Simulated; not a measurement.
# O2Cs2Cu2, r2SCAN +U: a self-consistent calculation at fixed positions

Program: an electronic-structure code (development build), plane waves with its own PAW datasets. The cell matches entry 1536681 of the Crystallography Open Database, at 1.010 times its volume per atom.

## Input

Lengths are in Å, energies in eV and positions fractional. Keys for the starting density, mixing and convergence are left out.

```yaml
crystal:
  lattice:
    - [-5.10277988, 0.0, 0.0]
    - [0.0, -5.13588876, 2.95923108]
    - [0.0, 5.13588876, 2.95923108]
  atoms:
    - { symbol: O, position: [0.75, 0.1337, 0.8679] }
    - { symbol: O, position: [0.25, 0.8679, 0.1337] }
    - { symbol: Cs, position: [0.75, 0.6725, 0.3275] }
    - { symbol: Cs, position: [0.25, 0.3275, 0.6725] }
    - { symbol: Cu, position: [0.0, 0.0062, 0.0062] }
    - { symbol: Cu, position: [0.5, 0.0062, 0.0062] }
kpoints:
  mp_grid: { grid: [4, 4, 4], shift: [0.5, 0.0, 0.0] }
magnetization:
  spin_polarized: true
scf:
  occupations: { method: fermi_dirac }
hamiltonian:
  pseudopotentials: { kind: paw }
  xc: r2scan
  hubbard:
    projectors: all-electron-ortho-atomic
    sites: [{ species: Cu, l: d, u_eff: 4.78 }]
basis:
  ecutwfc: 500
```

## Result

- Free energy: -25771.2862 eV per cell, -4295.2144 eV per atom (its zero depends on the PAW datasets)
- Energy extrapolated to zero smearing: -25771.2862 eV per cell
- Valence electrons: 68
- k-points at the start of the run: 14
- Spin: collinear, with every site's spin moment under 0.01 μB

Electrons near each atom are the smooth valence density's integral over a sphere (radii in Å: O 0.95, Cs 1.40, Cu 1.40). The spheres may overlap, only waves up to 11 Å⁻¹ are summed, and the values aren't ionic charges.

| Atom | Electrons |
|---|---|
| O 1 | 5.63 |
| O 2 | 5.63 |
| Cs 3 | 6.70 |
| Cs 4 | 6.70 |
| Cu 5 | 19.07 |
| Cu 6 | 19.07 |

Long-wave Fourier components of the smooth valence density, as the integral over the cell of the density times exp(-iG·r), in electrons:

| h k l | d, Å | Re | Im |
|---|---|---|---|
| 0 1 -1 | 5.136 | 26.4 | 0.00 |
| 0 0 1 | 5.128 | 36.4 | -1.38 |
| 0 1 0 | 5.128 | 36.4 | -1.38 |
| 1 1 -1 | 3.620 | 17.0 | 0.00 |
| 1 -1 1 | 3.620 | -17.0 | 0.00 |
| 1 0 1 | 3.617 | -0.21 | 0.03 |
| 1 0 -1 | 3.617 | 0.21 | 0.03 |
| 1 1 0 | 3.617 | 0.21 | -0.03 |
| 1 -1 0 | 3.617 | -0.21 | -0.03 |
| 0 1 -2 | 2.964 | 27.5 | 1.10 |
| 0 2 -1 | 2.964 | 27.5 | -1.10 |
| 0 1 1 | 2.959 | 43.5 | -2.35 |
| 0 2 -2 | 2.568 | 17.7 | 0.00 |
| 0 0 2 | 2.564 | 23.7 | -2.09 |

This state isn't known to be the ground state.
